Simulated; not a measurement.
# CsHgDy3, r2SCAN +U: a self-consistent calculation at fixed positions

Program: an electronic-structure code (development build), plane waves with its own PAW datasets. The cell is a known structure type with other elements put in, at an estimated volume. It was generated, and needn't be a real material.

## Input

Lengths are in Å, energies in eV and positions fractional. Keys for the starting density, mixing and convergence are left out.

```yaml
crystal:
  lattice:
    - [5.511298, 0.0, 0.0]
    - [0.0, 5.511298, 0.0]
    - [0.0, 0.0, 5.511298]
  atoms:
    - { symbol: Cs, position: [0.0, 0.0, 0.0] }
    - { symbol: Hg, position: [0.5, 0.5, 0.5] }
    - { symbol: Dy, position: [0.0, 0.5, 0.5] }
    - { symbol: Dy, position: [0.5, 0.0, 0.5] }
    - { symbol: Dy, position: [0.5, 0.5, 0.0] }
kpoints:
  mp_grid: { grid: [3, 3, 3], shift: [0.5, 0.5, 0.5] }
magnetization:
  spin_polarized: false
scf:
  occupations: { method: fermi_dirac }
hamiltonian:
  pseudopotentials: { kind: paw }
  xc: r2scan
  hubbard:
    projectors: all-electron-ortho-atomic
    sites: [{ species: Hg, l: d, u_eff: 4.26 }]
basis:
  ecutwfc: 500
```

## Result

- Free energy: -51351.6623 eV per cell, -10270.3325 eV per atom (its zero depends on the PAW datasets)
- Energy extrapolated to zero smearing: -51351.1445 eV per cell
- Valence electrons: 89
- k-points at the start of the run: 14 (the crystal's symmetry wasn't imposed)
- Spin: not polarised

Electrons near each atom are the smooth valence density's integral over a sphere (radii in Å: Cs 1.40, Hg 1.40, Dy 1.40). The spheres may overlap, only waves up to 11 Å⁻¹ are summed, and the values aren't ionic charges.

| Atom | Electrons |
|---|---|
| Cs 1 | 6.71 |
| Hg 2 | 19.14 |
| Dy 3 | 17.90 |
| Dy 4 | 17.90 |
| Dy 5 | 17.90 |

Eigenvalues of the Hubbard occupation matrices (for one spin):

- Hg 2 5d: 0.97 0.97 0.98 0.98 0.98

Long-wave Fourier components of the smooth valence density, as its integral over the cell times exp(-iG·r), in electrons:

| h k l | d, Å | Re | Im |
|---|---|---|---|
| 0 0 1 | 5.511 | -28.0 | 0.00 |
| 0 1 0 | 5.511 | -28.0 | 0.00 |
| 1 0 0 | 5.511 | -28.0 | 0.00 |
| 0 1 1 | 3.897 | 4.76 | 0.00 |
| 0 1 -1 | 3.897 | 4.77 | 0.00 |
| 1 0 1 | 3.897 | 4.77 | 0.00 |
| 1 0 -1 | 3.897 | 4.76 | 0.00 |
| 1 1 0 | 3.897 | 4.76 | 0.00 |
| 1 -1 0 | 3.897 | 4.77 | 0.00 |
| 1 1 1 | 3.182 | 29.5 | 0.00 |
| 1 1 -1 | 3.182 | 29.5 | 0.00 |
| 1 -1 1 | 3.182 | 29.5 | 0.00 |
| 1 -1 -1 | 3.182 | 29.5 | 0.00 |
| 0 0 2 | 2.756 | 49.7 | 0.00 |

This state isn't known to be the ground state.
